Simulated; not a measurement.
# Cr2O6Sr2, PBE +U: a self-consistent calculation at fixed positions

Program: an electronic-structure code (development build), plane waves with its own PAW datasets. The cell is a known structure type with other elements put in, at an estimated volume. It was generated, and needn't be a real material.

## Input

Lengths are in Å, energies in eV and positions fractional. Keys for the starting density, mixing and convergence are left out.

```yaml
crystal:
  lattice:
    - [3.75616254, 0.0, 0.0]
    - [0.0, 3.75616254, 0.0]
    - [0.0, 0.0, 7.51232509]
  atoms:
    - { symbol: Cr, position: [0.0, 0.0, 0.0], spin: 2.0 }
    - { symbol: Cr, position: [0.0, 0.0, 0.5], spin: -2.0 }
    - { symbol: O, position: [0.5, 0.0, 0.0] }
    - { symbol: O, position: [0.5, 0.0, 0.5] }
    - { symbol: O, position: [0.0, 0.5, 0.0] }
    - { symbol: O, position: [0.0, 0.5, 0.5] }
    - { symbol: O, position: [0.0, 0.0, 0.25] }
    - { symbol: O, position: [0.0, 0.0, 0.75] }
    - { symbol: Sr, position: [0.5, 0.5, 0.25] }
    - { symbol: Sr, position: [0.5, 0.5, 0.75] }
kpoints:
  mp_grid: { grid: [5, 5, 3], shift: [0.5, 0.5, 0.0] }
magnetization:
  spin_polarized: true
scf:
  occupations: { method: fermi_dirac }
hamiltonian:
  pseudopotentials: { kind: paw }
  xc: pbe
  hubbard:
    projectors: all-electron-ortho-atomic
    sites: [{ species: Cr, l: d, u_eff: 2.03 }]
basis:
  ecutwfc: 420
```

## Result

- Free energy: -17253.4807 eV per cell, -1725.3481 eV per atom (its zero depends on the PAW datasets)
- Energy extrapolated to zero smearing: -17253.3991 eV per cell
- Valence electrons: 84
- k-points at the start of the run: 12
- Spin: collinear
- Total spin moment of the cell: about 0.0 μB

Electrons near each atom are the smooth valence density's integral over a sphere (radii in Å: Cr 1.40, O 0.95, Sr 1.40). The spheres may overlap, only waves up to 11 Å⁻¹ are summed, and the values aren't ionic charges. The spin moments are the program's own, from other spheres that don't overlap.

| Atom | Electrons | Spin moment, μB |
|---|---|---|
| Cr 1 | 15.07 | 1.62 |
| Cr 2 | 15.07 | -1.62 |
| O 3 | 5.77 | -0.05 |
| O 4 | 5.77 | 0.05 |
| O 5 | 5.77 | -0.05 |
| O 6 | 5.77 | 0.05 |
| O 7 | 5.78 | 0.00 |
| O 8 | 5.78 | 0.00 |
| Sr 9 | 8.15 | 0.00 |
| Sr 10 | 8.15 | 0.00 |

Long-wave Fourier components of the smooth valence density, as its integral over the cell times exp(-iG·r), in electrons:

| h k l | d, Å | Re | Im |
|---|---|---|---|
| 0 0 2 | 3.756 | 19.1 | 0.00 |
| 0 1 0 | 3.756 | 19.2 | 0.00 |
| 1 0 0 | 3.756 | 19.2 | 0.00 |
| 0 1 2 | 2.656 | 16.6 | 0.00 |
| 0 1 -2 | 2.656 | 16.6 | 0.00 |
| 1 0 2 | 2.656 | 16.6 | 0.00 |
| 1 0 -2 | 2.656 | 16.6 | 0.00 |
| 1 1 0 | 2.656 | 16.6 | 0.00 |
| 1 -1 0 | 2.656 | 16.6 | 0.00 |
| 1 1 2 | 2.169 | -11.6 | 0.00 |
| 1 1 -2 | 2.169 | -11.6 | 0.00 |
| 1 -1 2 | 2.169 | -11.6 | 0.00 |
| 1 -1 -2 | 2.169 | -11.6 | 0.00 |
| 0 0 4 | 1.878 | 32.6 | 0.00 |

This state isn't known to be the ground state.
